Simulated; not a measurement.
# ScSbPt, a composed functional: a self-consistent calculation at fixed positions

Program: an electronic-structure code (development build), plane waves with its own PAW datasets. The cell is a known structure type with other elements put in, then strained and with its atoms displaced. It was generated, and needn't be a real material.

## Input

Lengths are in Å, energies in eV and positions fractional. Keys for the starting density, mixing and convergence are left out.

```yaml
crystal:
  lattice:
    - [0.00158, 3.147623, 3.138375]
    - [3.143053, -0.004299, 3.144253]
    - [3.13711, 3.147558, 0.001644]
  atoms:
    - { symbol: Sc, position: [0.515283, 0.512469, 0.480123] }
    - { symbol: Sb, position: [0.020908, 0.976711, 0.001731] }
    - { symbol: Pt, position: [0.250023, 0.253136, 0.265042] }
kpoints:
  mp_grid: { grid: [5, 5, 5], shift: [0.5, 0.5, 0.5] }
magnetization:
  spin_polarized: false
scf:
  occupations: { method: fermi_dirac, width: 0.0306 }
  lower_state_search: "off"
hamiltonian:
  pseudopotentials: { kind: paw }
  xc: { exchange: rpbe, correlation: pbe }
basis:
  ecutwfc: 420
```

## Result

- Free energy: -21173.3344 eV per cell, -7057.7781 eV per atom (its zero depends on the PAW datasets)
- Energy extrapolated to zero smearing: -21173.3344 eV per cell
- Valence electrons: 44
- k-points at the start of the run: 63
- Spin: not polarised

Electrons near each atom are the smooth valence density's integral over a sphere (radii in Å: Sc 1.40, Sb 1.40, Pt 1.40). The spheres may overlap, only waves up to 11 Å⁻¹ are summed, and the values aren't ionic charges.

| Atom | Electrons |
|---|---|
| Sc 1 | 9.71 |
| Sb 2 | 13.30 |
| Pt 3 | 17.28 |

Long-wave Fourier components of the smooth valence density, as the integral over the cell of the density times exp(-iG·r), in electrons:

| h k l | d, Å | Re | Im |
|---|---|---|---|
| 0 1 0 | 3.636 | 2.57 | -10.6 |
| 1 1 1 | 3.629 | 4.37 | 13.0 |
| 1 0 0 | 3.627 | 2.86 | -13.3 |
| 0 0 1 | 3.627 | 1.74 | -13.7 |
| 1 0 1 | 3.150 | 4.41 | -0.04 |
| 1 1 0 | 3.140 | 4.34 | -0.79 |
| 0 1 1 | 3.139 | 4.43 | 2.85 |
| 0 1 -1 | 2.225 | 18.6 | 0.65 |
| 1 -1 0 | 2.225 | 18.5 | -1.73 |
| 1 2 1 | 2.223 | 18.6 | -0.62 |
| 2 1 1 | 2.222 | 18.6 | -2.37 |
| 1 1 2 | 2.222 | 18.6 | -1.26 |
| 1 0 -1 | 2.218 | 18.5 | -1.10 |
| 1 -1 1 | 1.900 | 1.06 | -7.63 |

This state isn't known to be the ground state.
